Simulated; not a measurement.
# Cl12Os3, r2SCAN: a self-consistent calculation at fixed positions

Program: an electronic-structure code (development build), plane waves with its own PAW datasets. The cell is a slab in vacuum. It was generated, and needn't be a real material.

## Input

Lengths are in Å, energies in eV and positions fractional. Keys for the starting density, mixing and convergence are left out.

```yaml
crystal:
  lattice:
    - [3.586564, 0.0, 0.0]
    - [-0.12994, -5.683001, 0.0]
    - [0.0, 0.0, 32.24259308]
  atoms:
    - { symbol: Cl, position: [0.525274, 0.804373, 0.35213751] }
    - { symbol: Cl, position: [0.537507, 0.793161, 0.53257156] }
    - { symbol: Cl, position: [0.567048, 0.803429, 0.71382946] }
    - { symbol: Cl, position: [0.504276, 0.178339, 0.2807317] }
    - { symbol: Cl, position: [0.535965, 0.176211, 0.4658957] }
    - { symbol: Cl, position: [0.550692, 0.149038, 0.64527678] }
    - { symbol: Os, position: [0.001668, 0.982345, 0.31783842] }
    - { symbol: Os, position: [0.065128, 0.959429, 0.50227676] }
    - { symbol: Os, position: [0.071459, 0.977362, 0.68390986] }
    - { symbol: Cl, position: [0.018011, 0.263072, 0.36726855] }
    - { symbol: Cl, position: [0.032729, 0.263465, 0.55135723] }
    - { symbol: Cl, position: [0.089559, 0.2462, 0.7341351] }
    - { symbol: Cl, position: [0.999727, 0.696673, 0.2658649] }
    - { symbol: Cl, position: [0.046621, 0.706216, 0.44919839] }
    - { symbol: Cl, position: [0.082522, 0.687265, 0.6302152] }
kpoints:
  mp_grid: { grid: [5, 3, 1], shift: [0.0, 0.5, 0.0] }
magnetization:
  spin_polarized: false
scf:
  occupations: { method: fermi_dirac }
hamiltonian:
  pseudopotentials: { kind: paw }
  xc: r2scan
basis:
  ecutwfc: 500
efield:
  axis: 3
  dipole_correction: true
```

## Result

- Free energy: -47202.2438 eV per cell, -3146.8163 eV per atom (its zero depends on the PAW datasets)
- Energy extrapolated to zero smearing: -47201.9666 eV per cell
- Valence electrons: 132
- k-points at the start of the run: 8
- Spin: not polarised

Electrons near each atom are the smooth valence density's integral over a sphere (radii in Å: Cl 1.28, Os 1.40). The spheres may overlap, only waves up to 11 Å⁻¹ are summed, and the values aren't ionic charges.

| Atom | Electrons |
|---|---|
| Cl 1 | 6.33 |
| Cl 2 | 6.42 |
| Cl 3 | 6.42 |
| Cl 4 | 6.24 |
| Cl 5 | 6.24 |
| Cl 6 | 6.28 |
| Os 7 | 14.88 |
| Os 8 | 15.00 |
| Os 9 | 15.03 |
| Cl 10 | 6.24 |
| Cl 11 | 6.19 |
| Cl 12 | 6.27 |
| Cl 13 | 6.18 |
| Cl 14 | 6.25 |
| Cl 15 | 6.18 |

Long-wave Fourier components of the smooth valence density, as its integral over the cell times exp(-iG·r), in electrons:

| h k l | d, Å | Re | Im |
|---|---|---|---|
| 0 0 1 | 32.243 | -77.8 | 0.06 |
| 0 0 2 | 16.121 | -12.4 | -0.67 |
| 0 0 3 | 10.748 | 29.9 | 1.04 |
| 0 0 4 | 8.061 | 20.0 | -0.78 |
| 0 0 5 | 6.449 | -51.3 | 0.84 |
| 0 1 0 | 5.683 | 46.4 | 7.12 |
| 0 1 1 | 5.597 | -26.0 | -3.65 |
| 0 1 -1 | 5.597 | -29.2 | -6.78 |
| 0 0 6 | 5.374 | 31.9 | -1.40 |
| 0 1 2 | 5.360 | -4.51 | 1.09 |
| 0 1 -2 | 5.360 | -7.41 | 1.63 |
| 0 1 3 | 5.024 | 11.9 | -1.03 |
| 0 1 -3 | 5.024 | 16.5 | 1.71 |
| 0 1 4 | 4.645 | 7.40 | 2.38 |

This state isn't known to be the ground state.
